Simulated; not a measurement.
# Al6Li2I2, PBE: a self-consistent calculation at fixed positions

Program: an electronic-structure code (development build), plane waves with its own PAW datasets. The cell is a known structure type with other elements put in, at an estimated volume. It was generated, and needn't be a real material.

## Input

Lengths are in Å, energies in eV and positions fractional. Keys for the starting density, mixing and convergence are left out.

```yaml
crystal:
  lattice:
    - [5.996629, 0.0, 0.0]
    - [-2.998314, 5.193236, 0.0]
    - [0.0, 0.0, 5.659469]
  atoms:
    - { symbol: Al, position: [0.3425, 0.094, 0.9152] }
    - { symbol: Al, position: [0.2485, 0.3425, 0.4152] }
    - { symbol: Al, position: [0.906, 0.2485, 0.9152] }
    - { symbol: Al, position: [0.6575, 0.906, 0.4152] }
    - { symbol: Al, position: [0.7515, 0.6575, 0.9152] }
    - { symbol: Al, position: [0.094, 0.7515, 0.4152] }
    - { symbol: Li, position: [0.0, 0.0, 0.661] }
    - { symbol: Li, position: [0.0, 0.0, 0.161] }
    - { symbol: I, position: [0.3333, 0.6667, 0.25] }
    - { symbol: I, position: [0.6666, 0.3333, 0.75] }
kpoints:
  mp_grid: { grid: [4, 4, 3], shift: [0.0, 0.0, 0.5] }
magnetization:
  spin_polarized: false
scf:
  occupations: { method: fermi_dirac }
  lower_state_search: "off"
hamiltonian:
  pseudopotentials: { kind: paw }
  xc: pbe
basis:
  ecutwfc: 420
```

## Result

- Free energy: -18628.6022 eV per cell, -1862.8602 eV per atom (its zero depends on the PAW datasets)
- Energy extrapolated to zero smearing: -18628.5364 eV per cell
- Valence electrons: 58
- k-points at the start of the run: 26
- Spin: not polarised

Electrons near each atom are the smooth valence density's integral over a sphere (radii in Å: Al 1.40, Li 1.40, I 1.40). The spheres may overlap, only waves up to 11 Å⁻¹ are summed, and the values aren't ionic charges.

| Atom | Electrons |
|---|---|
| Al 1 | 2.89 |
| Al 2 | 2.88 |
| Al 3 | 2.88 |
| Al 4 | 2.89 |
| Al 5 | 2.89 |
| Al 6 | 2.89 |
| Li 7 | 3.70 |
| Li 8 | 3.70 |
| I 9 | 16.11 |
| I 10 | 16.11 |

Long-wave Fourier components of the smooth valence density, as its integral over the cell times exp(-iG·r), in electrons:

| h k l | d, Å | Re | Im |
|---|---|---|---|
| 0 1 0 | 5.193 | -7.76 | 0.00 |
| 1 0 0 | 5.193 | -7.77 | 0.00 |
| 1 -1 0 | 5.193 | -7.77 | 0.00 |
| 0 1 1 | 3.826 | 21.5 | -1.40 |
| 0 1 -1 | 3.826 | -21.5 | -1.40 |
| 1 0 1 | 3.826 | -21.5 | 1.39 |
| 1 0 -1 | 3.826 | 21.5 | 1.41 |
| 1 -1 1 | 3.826 | 21.5 | -1.39 |
| 1 -1 -1 | 3.826 | -21.5 | -1.41 |
| 1 1 0 | 2.998 | 22.8 | 0.01 |
| 1 -2 0 | 2.998 | 22.8 | 0.01 |
| 2 -1 0 | 2.998 | 22.8 | 0.01 |
| 0 0 2 | 2.830 | -19.9 | -1.23 |
| 1 1 1 | 2.650 | 0.41 | -0.60 |

This state isn't known to be the ground state.
